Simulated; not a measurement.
# N8S2Cu2, r2SCAN: a self-consistent calculation at fixed positions

Program: an electronic-structure code (development build), plane waves with its own PAW datasets. The cell is a known structure type with other elements put in, at an estimated volume. It was generated, and needn't be a real material.

## Input

Lengths are in Å, energies in eV and positions fractional. Keys for the starting density, mixing and convergence are left out.

```yaml
crystal:
  lattice:
    - [4.50984458, 0.0, 0.0]
    - [0.0, 4.5299066, 0.0]
    - [0.0, 0.0, 6.29489187]
  atoms:
    - { symbol: "N", position: [0.36, 0.6703, 0.0] }
    - { symbol: "N", position: [0.64, 0.1703, 0.5] }
    - { symbol: S, position: [0.6657, 0.7306, 0.0] }
    - { symbol: S, position: [0.3343, 0.2306, 0.5] }
    - { symbol: "N", position: [0.7009, 0.0421, 0.0] }
    - { symbol: "N", position: [0.2991, 0.5421, 0.5] }
    - { symbol: Cu, position: [0.14161, 0.25, 0.0] }
    - { symbol: Cu, position: [0.85839, 0.75, 0.5] }
    - { symbol: "N", position: [0.8052, 0.6013, 0.1798] }
    - { symbol: "N", position: [0.8052, 0.6013, 0.8202] }
    - { symbol: "N", position: [0.1948, 0.1013, 0.6798] }
    - { symbol: "N", position: [0.1948, 0.1013, 0.3202] }
kpoints:
  mp_grid: { grid: [4, 4, 3], shift: [0.5, 0.5, 0.5] }
magnetization:
  spin_polarized: false
scf:
  occupations: { method: fermi_dirac }
  lower_state_search: "off"
hamiltonian:
  pseudopotentials: { kind: paw }
  xc: r2scan
basis:
  ecutwfc: 500
```

## Result

- Free energy: -18129.1352 eV per cell, -1510.7613 eV per atom (its zero depends on the PAW datasets)
- Energy extrapolated to zero smearing: -18129.0343 eV per cell
- Valence electrons: 90
- k-points at the start of the run: 8
- Spin: not polarised

Electrons near each atom are the smooth valence density's integral over a sphere (radii in Å: N 1.02, S 1.32, Cu 1.40). The spheres may overlap, only waves up to 11 Å⁻¹ are summed, and the values aren't ionic charges.

| Atom | Electrons |
|---|---|
| N 1 | 5.20 |
| N 2 | 5.20 |
| S 3 | 10.65 |
| S 4 | 10.65 |
| N 5 | 5.17 |
| N 6 | 5.17 |
| Cu 7 | 18.27 |
| Cu 8 | 18.27 |
| N 9 | 5.17 |
| N 10 | 5.17 |
| N 11 | 5.17 |
| N 12 | 5.17 |

Long-wave Fourier components of the smooth valence density, as its integral over the cell times exp(-iG·r), in electrons:

| h k l | d, Å | Re | Im |
|---|---|---|---|
| 1 0 0 | 4.510 | 14.7 | 0.00 |
| 0 1 1 | 3.677 | -2.32 | -16.2 |
| 0 1 -1 | 3.677 | -2.32 | -16.2 |
| 1 0 1 | 3.666 | 0.00 | -11.1 |
| 1 0 -1 | 3.666 | 0.00 | -11.1 |
| 1 1 0 | 3.196 | -28.9 | -2.12 |
| 1 -1 0 | 3.196 | 28.9 | -2.12 |
| 0 0 2 | 3.147 | 39.8 | 0.00 |
| 1 1 1 | 2.850 | -1.15 | -22.0 |
| 1 1 -1 | 2.850 | -1.15 | -22.0 |
| 1 -1 1 | 2.850 | -1.15 | 22.0 |
| 1 -1 -1 | 2.850 | -1.15 | 22.0 |
| 1 0 2 | 2.581 | 6.89 | 0.00 |
| 1 0 -2 | 2.581 | 6.89 | 0.00 |

This state isn't known to be the ground state.
